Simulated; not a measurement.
# Hf4Li4S8, a composed functional: a self-consistent calculation at fixed positions

Program: an electronic-structure code (development build), plane waves with its own PAW datasets. The cell is a known structure type with other elements put in, then strained and with its atoms displaced. It was generated, and needn't be a real material.

## Input

Lengths are in Å, energies in eV and positions fractional. Keys for the starting density, mixing and convergence are left out.

```yaml
crystal:
  lattice:
    - [3.859566, 5.70151, -0.024242]
    - [-3.361315, 5.757011, 0.038113]
    - [0.0474, 0.253725, 6.430092]
  atoms:
    - { symbol: Hf, position: [0.514075, 0.229581, 0.507182] }
    - { symbol: Hf, position: [0.474103, 0.786363, 0.488103] }
    - { symbol: Li, position: [0.025995, 0.702704, 0.017619] }
    - { symbol: Li, position: [0.970139, 0.275828, 0.001367] }
    - { symbol: Hf, position: [0.926221, 0.803254, 0.508785] }
    - { symbol: Hf, position: [0.074178, 0.196033, 0.506507] }
    - { symbol: S, position: [0.106857, 0.436535, 0.758234] }
    - { symbol: S, position: [0.889155, 0.564457, 0.230953] }
    - { symbol: S, position: [0.687407, 0.899943, 0.77948] }
    - { symbol: S, position: [0.332762, 0.095556, 0.211229] }
    - { symbol: S, position: [0.120559, 0.884056, 0.770196] }
    - { symbol: S, position: [0.854221, 0.114937, 0.235554] }
    - { symbol: S, position: [0.710469, 0.375212, 0.753731] }
    - { symbol: S, position: [0.309355, 0.625602, 0.254902] }
    - { symbol: Li, position: [0.534226, 0.201392, 0.006534] }
    - { symbol: Li, position: [0.453729, 0.818573, 0.990598] }
kpoints:
  mp_grid: { grid: [3, 3, 3], shift: [0.0, 0.5, 0.0] }
magnetization:
  spin_polarized: false
scf:
  occupations: { method: fermi_dirac, width: 0.1167 }
  lower_state_search: "off"
hamiltonian:
  pseudopotentials: { kind: paw }
  xc:
    exchange: { pbe: { weight: 1.0, kappa: 0.868, mu: 0.1516 } }
    correlation: lda
basis:
  ecutwfc: 420
```

## Result

- Free energy: -70923.3166 eV per cell, -4432.7073 eV per atom (its zero depends on the PAW datasets)
- Energy extrapolated to zero smearing: -70923.1867 eV per cell
- Valence electrons: 164
- k-points at the start of the run: 14
- Spin: not polarised

Electrons near each atom are the smooth valence density's integral over a sphere (radii in Å: Hf 1.40, Li 1.40, S 1.32). The spheres may overlap, only waves up to 11 Å⁻¹ are summed, and the values aren't ionic charges.

| Atom | Electrons |
|---|---|
| Hf 1 | 23.96 |
| Hf 2 | 24.03 |
| Li 3 | 3.55 |
| Li 4 | 3.45 |
| Hf 5 | 24.34 |
| Hf 6 | 24.21 |
| S 7 | 5.54 |
| S 8 | 5.50 |
| S 9 | 5.69 |
| S 10 | 5.64 |
| S 11 | 5.59 |
| S 12 | 5.54 |
| S 13 | 5.44 |
| S 14 | 5.48 |
| Li 15 | 3.04 |
| Li 16 | 3.03 |

Long-wave Fourier components of the smooth valence density, as its integral over the cell times exp(-iG·r), in electrons:

| h k l | d, Å | Re | Im |
|---|---|---|---|
| 0 0 1 | 6.430 | -79.0 | 1.33 |
| 1 0 0 | 6.207 | 2.55 | -0.77 |
| 0 1 0 | 6.009 | 23.5 | -0.39 |
| 1 1 0 | 5.726 | -8.72 | 0.55 |
| 1 0 1 | 4.510 | 0.32 | 5.35 |
| 0 1 1 | 4.444 | -18.2 | 0.58 |
| 1 0 -1 | 4.423 | 8.90 | -1.92 |
| 1 1 1 | 4.366 | 1.69 | -0.45 |
| 0 1 -1 | 4.339 | -20.7 | -0.31 |
| 1 1 -1 | 4.192 | 9.19 | 0.01 |
| 1 -1 0 | 3.608 | 6.83 | -1.27 |
| 2 1 0 | 3.426 | -23.1 | 0.46 |
| 1 2 0 | 3.325 | -1.76 | -2.15 |
| 0 0 2 | 3.215 | 56.4 | -3.10 |

This state isn't known to be the ground state.
